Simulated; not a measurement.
# O2Bi2Hf2, PBE: a self-consistent calculation at fixed positions

Program: an electronic-structure code (development build), plane waves with its own PAW datasets. The cell is a known structure type with other elements put in, then strained and with its atoms displaced. It was generated, and needn't be a real material.

## Input

Lengths are in Å, energies in eV and positions fractional. Keys for the starting density, mixing and convergence are left out.

```yaml
crystal:
  lattice:
    - [3.453364, -0.066026, 0.093865]
    - [-0.066026, 3.690139, -0.015603]
    - [0.208588, -0.034674, 7.931392]
  atoms:
    - { symbol: O, position: [0.965322, 0.527131, 0.630633] }
    - { symbol: O, position: [0.485027, 0.987794, 0.382636] }
    - { symbol: Bi, position: [0.005551, 0.017866, 0.007566] }
    - { symbol: Bi, position: [0.467336, 0.495051, 0.989192] }
    - { symbol: Hf, position: [0.022504, 0.461744, 0.26204] }
    - { symbol: Hf, position: [0.54492, 0.968031, 0.73095] }
kpoints:
  mp_grid: { grid: [5, 5, 3], shift: [0.0, 0.5, 0.5] }
magnetization:
  spin_polarized: false
scf:
  occupations: { method: gaussian, width: 0.0505 }
  lower_state_search: "off"
hamiltonian:
  pseudopotentials: { kind: paw }
  xc: pbe
basis:
  ecutwfc: 420
```

## Result

- Free energy: -57359.1480 eV per cell, -9559.8580 eV per atom (its zero depends on the PAW datasets)
- Energy extrapolated to zero smearing: -57359.1444 eV per cell
- Valence electrons: 94
- k-points at the start of the run: 38
- Spin: not polarised

Electrons near each atom are the smooth valence density's integral over a sphere (radii in Å: O 0.95, Bi 1.40, Hf 1.40). The spheres may overlap, only waves up to 11 Å⁻¹ are summed, and the values aren't ionic charges.

| Atom | Electrons |
|---|---|
| O 1 | 5.48 |
| O 2 | 5.44 |
| Bi 3 | 14.03 |
| Bi 4 | 14.04 |
| Hf 5 | 24.05 |
| Hf 6 | 24.01 |

Long-wave Fourier components of the smooth valence density, as its integral over the cell times exp(-iG·r), in electrons:

| h k l | d, Å | Re | Im |
|---|---|---|---|
| 0 0 1 | 7.923 | 13.9 | 0.50 |
| 0 0 2 | 3.961 | -19.3 | -1.35 |
| 0 1 0 | 3.688 | 0.17 | -0.89 |
| 1 0 0 | 3.448 | 0.64 | 1.01 |
| 0 1 -1 | 3.353 | 7.35 | -30.7 |
| 0 1 1 | 3.335 | -9.65 | 26.1 |
| 1 0 1 | 3.225 | -7.30 | -32.5 |
| 1 0 -1 | 3.102 | 9.56 | 26.3 |
| 0 1 -2 | 2.709 | -0.83 | -1.13 |
| 0 1 2 | 2.690 | 2.43 | 0.46 |
| 1 0 2 | 2.672 | 1.55 | -7.74 |
| 0 0 3 | 2.641 | 27.6 | 0.30 |
| 1 -1 0 | 2.566 | -22.7 | 13.1 |
| 1 0 -2 | 2.535 | -3.83 | 0.00 |

This state isn't known to be the ground state.
